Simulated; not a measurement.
# Cs4S8Ag12, PBE: a self-consistent calculation at fixed positions

Program: an electronic-structure code (development build), plane waves with its own PAW datasets. The cell is a slab in vacuum. It was generated, and needn't be a real material.

## Input

Lengths are in Å, energies in eV and positions fractional. Keys for the starting density, mixing and convergence are left out.

```yaml
crystal:
  lattice:
    - [4.543759, 0.0, 0.0]
    - [-0.255021, 8.989, 0.0]
    - [0.0, 0.0, 31.06765475]
  atoms:
    - { symbol: Cs, position: [0.838573, 0.845541, 0.40938026] }
    - { symbol: Cs, position: [0.351004, 0.477051, 0.64168539] }
    - { symbol: Cs, position: [0.847937, 0.937488, 0.27359645] }
    - { symbol: Cs, position: [0.339111, 0.591736, 0.51706995] }
    - { symbol: S, position: [0.859666, 0.431748, 0.43071809] }
    - { symbol: S, position: [0.385691, 0.085203, 0.67264249] }
    - { symbol: S, position: [0.376956, 0.982151, 0.49167609] }
    - { symbol: S, position: [0.841647, 0.654259, 0.72401505] }
    - { symbol: Ag, position: [0.3574, 0.450648, 0.38587706] }
    - { symbol: Ag, position: [0.853108, 0.132143, 0.62203118] }
    - { symbol: Ag, position: [0.307352, 0.298936, 0.30175179] }
    - { symbol: Ag, position: [0.861238, 0.959376, 0.5333166] }
    - { symbol: Ag, position: [0.355322, 0.173792, 0.43683476] }
    - { symbol: Ag, position: [0.885114, 0.821275, 0.67040221] }
    - { symbol: Ag, position: [0.856989, 0.253178, 0.49045807] }
    - { symbol: Ag, position: [0.374657, 0.893335, 0.72640355] }
    - { symbol: Ag, position: [0.876848, 0.244248, 0.37280836] }
    - { symbol: Ag, position: [0.375816, 0.918489, 0.60545505] }
    - { symbol: Ag, position: [0.839534, 0.530195, 0.31572433] }
    - { symbol: Ag, position: [0.37024, 0.187115, 0.55796612] }
    - { symbol: S, position: [0.337654, 0.107928, 0.35463479] }
    - { symbol: S, position: [0.866197, 0.778401, 0.59016541] }
    - { symbol: S, position: [0.304467, 0.67857, 0.33010933] }
    - { symbol: S, position: [0.828176, 0.321464, 0.56889363] }
kpoints:
  mp_grid: { grid: [4, 2, 1], shift: [0.5, 0.5, 0.0] }
magnetization:
  spin_polarized: false
scf:
  occupations: { method: fermi_dirac }
  lower_state_search: "off"
hamiltonian:
  pseudopotentials: { kind: paw }
  xc: pbe
efield:
  axis: 3
  dipole_correction: true
basis:
  ecutwfc: 420
```

## Result

- Free energy: -120991.2717 eV per cell, -5041.3030 eV per atom (its zero depends on the PAW datasets)
- Energy extrapolated to zero smearing: -120991.1241 eV per cell
- Valence electrons: 312
- k-points at the start of the run: 4
- Spin: not polarised

Electrons near each atom are the smooth valence density's integral over a sphere (radii in Å: Cs 1.40, S 1.32, Ag 1.40). The spheres may overlap, only waves up to 11 Å⁻¹ are summed, and the values aren't ionic charges.

| Atom | Electrons |
|---|---|
| Cs 1 | 6.69 |
| Cs 2 | 6.69 |
| Cs 3 | 6.67 |
| Cs 4 | 6.69 |
| S 5 | 5.29 |
| S 6 | 5.22 |
| S 7 | 5.28 |
| S 8 | 5.16 |
| Ag 9 | 17.99 |
| Ag 10 | 18.04 |
| Ag 11 | 17.99 |
| Ag 12 | 18.08 |
| Ag 13 | 18.05 |
| Ag 14 | 18.15 |
| Ag 15 | 18.06 |
| Ag 16 | 17.89 |
| Ag 17 | 18.08 |
| Ag 18 | 18.04 |
| Ag 19 | 17.92 |
| Ag 20 | 18.06 |
| S 21 | 5.32 |
| S 22 | 5.33 |
| S 23 | 5.18 |
| S 24 | 5.39 |

Long-wave Fourier components of the smooth valence density, as its integral over the cell times exp(-iG·r), in electrons:

| h k l | d, Å | Re | Im |
|---|---|---|---|
| 0 0 1 | 31.068 | -209 | -0.55 |
| 0 0 2 | 15.534 | 18.7 | -0.74 |
| 0 0 3 | 10.356 | 69.1 | 10.5 |
| 0 1 0 | 8.989 | 42.1 | -46.0 |
| 0 1 1 | 8.635 | -81.5 | 109 |
| 0 1 -1 | 8.635 | 16.1 | -9.06 |
| 0 1 2 | 7.780 | 60.8 | -110 |
| 0 1 -2 | 7.780 | -22.4 | 18.6 |
| 0 0 4 | 7.767 | -30.0 | -24.5 |
| 0 1 3 | 6.788 | -16.1 | 38.8 |
| 0 1 -3 | 6.788 | -17.7 | -6.77 |
| 0 0 5 | 6.213 | -16.9 | 24.2 |
| 0 1 4 | 5.877 | -6.89 | 27.5 |
| 0 1 -4 | 5.877 | 31.1 | 3.69 |

This state isn't known to be the ground state.
